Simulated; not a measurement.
# Mg4O4H4F4, a composed functional: a self-consistent calculation at fixed positions

Program: an electronic-structure code (development build), plane waves with its own PAW datasets. The cell is strained, with displaced atoms. It was generated, and needn't be a real material.

## Input

Lengths are in Å, energies in eV and positions fractional. Keys for the starting density, mixing and convergence are left out.

```yaml
crystal:
  lattice:
    - [10.020242, 0.09853, 0.018077]
    - [0.029883, 3.067946, 0.03162]
    - [0.008345, 0.048125, 4.808886]
  atoms:
    - { symbol: Mg, position: [0.130205, 0.75213, 0.517167] }
    - { symbol: Mg, position: [0.366289, 0.253317, 0.013449] }
    - { symbol: Mg, position: [0.638216, 0.743411, 0.991193] }
    - { symbol: Mg, position: [0.868095, 0.252569, 0.487328] }
    - { symbol: O, position: [0.453544, 0.742382, 0.776155] }
    - { symbol: O, position: [0.047964, 0.250997, 0.280513] }
    - { symbol: O, position: [0.94885, 0.749881, 0.720723] }
    - { symbol: O, position: [0.548954, 0.247333, 0.221567] }
    - { symbol: H, position: [0.92322, 0.751624, 0.90982] }
    - { symbol: H, position: [0.580803, 0.251085, 0.416176] }
    - { symbol: H, position: [0.423176, 0.748031, 0.585059] }
    - { symbol: H, position: [0.075402, 0.26216, 0.092708] }
    - { symbol: F, position: [0.206483, 0.236659, 0.755618] }
    - { symbol: F, position: [0.294845, 0.750878, 0.253081] }
    - { symbol: F, position: [0.698958, 0.25388, 0.759696] }
    - { symbol: F, position: [0.797441, 0.752063, 0.248764] }
kpoints:
  mp_grid: { grid: [2, 6, 4], shift: [0.5, 0.5, 0.0] }
magnetization:
  spin_polarized: false
scf:
  occupations: { method: methfessel_paxton, width: 0.0744 }
  lower_state_search: "off"
hamiltonian:
  pseudopotentials: { kind: paw }
  xc:
    exchange: { pbe: { weight: 1.0, kappa: 1.153, mu: 0.1423 } }
    correlation: lyp
basis:
  ecutwfc: 420
```

## Result

- Free energy: -13198.6260 eV per cell, -824.9141 eV per atom (its zero depends on the PAW datasets)
- Energy extrapolated to zero smearing: -13198.6260 eV per cell
- Valence electrons: 96
- k-points at the start of the run: 24
- Spin: not polarised

Electrons near each atom are the smooth valence density's integral over a sphere (radii in Å: Mg 1.40, O 0.95, H 0.66, F 0.96). The spheres may overlap, only waves up to 11 Å⁻¹ are summed, and the values aren't ionic charges.

| Atom | Electrons |
|---|---|
| Mg 1 | 9.61 |
| Mg 2 | 9.62 |
| Mg 3 | 9.73 |
| Mg 4 | 9.64 |
| O 5 | 5.90 |
| O 6 | 5.94 |
| O 7 | 5.94 |
| O 8 | 5.89 |
| H 9 | 1.11 |
| H 10 | 0.99 |
| H 11 | 1.04 |
| H 12 | 1.11 |
| F 13 | 6.75 |
| F 14 | 6.75 |
| F 15 | 6.76 |
| F 16 | 6.76 |

Long-wave Fourier components of the smooth valence density, as its integral over the cell times exp(-iG·r), in electrons:

| h k l | d, Å | Re | Im |
|---|---|---|---|
| 1 0 0 | 10.019 | 0.16 | 0.33 |
| 2 0 0 | 5.009 | -5.17 | -0.07 |
| 0 0 1 | 4.808 | 0.37 | 0.00 |
| 1 0 1 | 4.340 | -23.0 | 0.28 |
| 1 0 -1 | 4.329 | -23.4 | 0.59 |
| 2 0 1 | 3.474 | 1.71 | -0.27 |
| 2 0 -1 | 3.463 | -4.60 | -0.49 |
| 3 0 0 | 3.340 | 0.92 | 0.48 |
| 0 1 0 | 3.067 | -0.25 | 0.02 |
| 1 1 0 | 2.949 | 0.14 | -0.20 |
| 1 -1 0 | 2.917 | 0.95 | -1.17 |
| 3 0 1 | 2.747 | 20.1 | -0.45 |
| 3 0 -1 | 2.739 | 20.7 | -0.35 |
| 2 1 0 | 2.639 | 3.91 | -0.63 |

This state isn't known to be the ground state.
